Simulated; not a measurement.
# Sn2ZnNa6, r2SCAN: a self-consistent calculation at fixed positions

Program: an electronic-structure code (development build), plane waves with its own PAW datasets. The cell is disordered. It was generated, and needn't be a real material.

## Input

Lengths are in Å, energies in eV and positions fractional. Keys for the starting density, mixing and convergence are left out.

```yaml
crystal:
  lattice:
    - [5.820207, -0.675039, -0.907173]
    - [-0.044701, 6.839796, -0.768453]
    - [0.478415, -0.520067, 7.078933]
  atoms:
    - { symbol: Sn, position: [0.409723, 0.553127, 0.951476] }
    - { symbol: Sn, position: [0.74047, 0.904552, 0.513745] }
    - { symbol: Zn, position: [0.800389, 0.937007, 0.124492] }
    - { symbol: Na, position: [0.226758, 0.734929, 0.479757] }
    - { symbol: Na, position: [0.284557, 0.986449, 0.977071] }
    - { symbol: Na, position: [0.172991, 0.216086, 0.615431] }
    - { symbol: Na, position: [0.521999, 0.365158, 0.320928] }
    - { symbol: Na, position: [0.998139, 0.362817, 0.126664] }
    - { symbol: Na, position: [0.876528, 0.615629, 0.787183] }
kpoints:
  mp_grid: { grid: [3, 3, 3], shift: [0.0, 0.5, 0.0] }
magnetization:
  spin_polarized: false
scf:
  occupations: { method: fermi_dirac }
  lower_state_search: "off"
hamiltonian:
  pseudopotentials: { kind: paw }
  xc: r2scan
basis:
  ecutwfc: 500
```

## Result

- Free energy: -24334.0112 eV per cell, -2703.7790 eV per atom (its zero depends on the PAW datasets)
- Energy extrapolated to zero smearing: -24333.9396 eV per cell
- Valence electrons: 94
- k-points at the start of the run: 14
- Spin: not polarised

Electrons near each atom are the smooth valence density's integral over a sphere (radii in Å: Sn 1.40, Zn 1.40, Na 1.40). The spheres may overlap, only waves up to 11 Å⁻¹ are summed, and the values aren't ionic charges.

| Atom | Electrons |
|---|---|
| Sn 1 | 12.17 |
| Sn 2 | 12.13 |
| Zn 3 | 10.95 |
| Na 4 | 8.25 |
| Na 5 | 8.24 |
| Na 6 | 8.25 |
| Na 7 | 8.22 |
| Na 8 | 8.26 |
| Na 9 | 8.28 |

Long-wave Fourier components of the smooth valence density, as its integral over the cell times exp(-iG·r), in electrons:

| h k l | d, Å | Re | Im |
|---|---|---|---|
| 0 0 1 | 6.958 | 5.36 | -2.61 |
| 0 1 0 | 6.717 | 0.88 | 9.33 |
| 1 0 0 | 5.869 | 1.50 | -0.34 |
| 0 1 -1 | 5.382 | -1.14 | 2.57 |
| 1 0 -1 | 4.723 | -9.47 | -7.30 |
| 1 -1 0 | 4.706 | 15.3 | 11.9 |
| 0 1 1 | 4.423 | -14.7 | -5.75 |
| 1 0 1 | 4.282 | 6.52 | 0.27 |
| 1 1 0 | 4.180 | -2.82 | 8.89 |
| 1 -1 1 | 4.004 | 7.14 | 3.40 |
| 1 1 -1 | 3.930 | -6.59 | 0.35 |
| 1 -1 -1 | 3.800 | -7.28 | -1.56 |
| 0 0 2 | 3.479 | 20.2 | -7.01 |
| 0 1 -2 | 3.367 | 23.5 | 28.4 |

This state isn't known to be the ground state.
